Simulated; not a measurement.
# Os2Ti2, r2SCAN: a self-consistent calculation at fixed positions

Program: an electronic-structure code (development build), plane waves with its own PAW datasets. The cell is strained, with displaced atoms. It was generated, and needn't be a real material.

## Input

Lengths are in Å, energies in eV and positions fractional. Keys for the starting density, mixing and convergence are left out.

```yaml
crystal:
  lattice:
    - [2.97858, -0.054317, -3.064246]
    - [-0.025735, 2.98591, 0.028582]
    - [2.947767, 0.002847, 3.033433]
  atoms:
    - { symbol: Os, position: [0.994638, 0.97172, 0.9856] }
    - { symbol: Os, position: [0.489401, 0.955132, 0.461157] }
    - { symbol: Ti, position: [0.985332, 0.543585, 0.534395] }
    - { symbol: Ti, position: [0.51733, 0.492984, 0.950672] }
kpoints:
  mp_grid: { grid: [4, 6, 4], shift: [0.0, 0.5, 0.5] }
magnetization:
  spin_polarized: false
scf:
  occupations: { method: fermi_dirac }
  lower_state_search: "off"
hamiltonian:
  pseudopotentials: { kind: paw }
  xc: r2scan
basis:
  ecutwfc: 500
```

## Result

- Free energy: -27805.8143 eV per cell, -6951.4536 eV per atom (its zero depends on the PAW datasets)
- Energy extrapolated to zero smearing: -27805.7984 eV per cell
- Valence electrons: 56
- k-points at the start of the run: 48
- Spin: not polarised

Electrons near each atom are the smooth valence density's integral over a sphere (radii in Å: Os 1.40, Ti 1.40). The spheres may overlap, only waves up to 11 Å⁻¹ are summed, and the values aren't ionic charges.

| Atom | Electrons |
|---|---|
| Os 1 | 15.33 |
| Os 2 | 15.26 |
| Ti 3 | 11.81 |
| Ti 4 | 11.67 |

Long-wave Fourier components of the smooth valence density, as its integral over the cell times exp(-iG·r), in electrons:

| h k l | d, Å | Re | Im |
|---|---|---|---|
| 1 0 0 | 4.271 | 0.03 | 1.46 |
| 0 0 1 | 4.228 | 0.08 | 2.97 |
| 1 0 -1 | 3.048 | 4.59 | -1.42 |
| 0 1 0 | 2.985 | 3.34 | 5.87 |
| 1 0 1 | 2.963 | 3.25 | 3.38 |
| 1 -1 0 | 2.477 | 0.42 | -2.64 |
| 0 1 1 | 2.439 | 0.38 | -6.62 |
| 0 1 -1 | 2.438 | 0.22 | 1.55 |
| 1 1 0 | 2.418 | 0.34 | -0.21 |
| 1 -1 -1 | 2.153 | 19.9 | -3.39 |
| 2 0 0 | 2.135 | 21.5 | 0.98 |
| 1 -1 1 | 2.121 | 21.5 | 1.43 |
| 0 0 2 | 2.114 | 19.3 | 4.48 |
| 1 1 -1 | 2.113 | 21.0 | -0.43 |

This state isn't known to be the ground state.
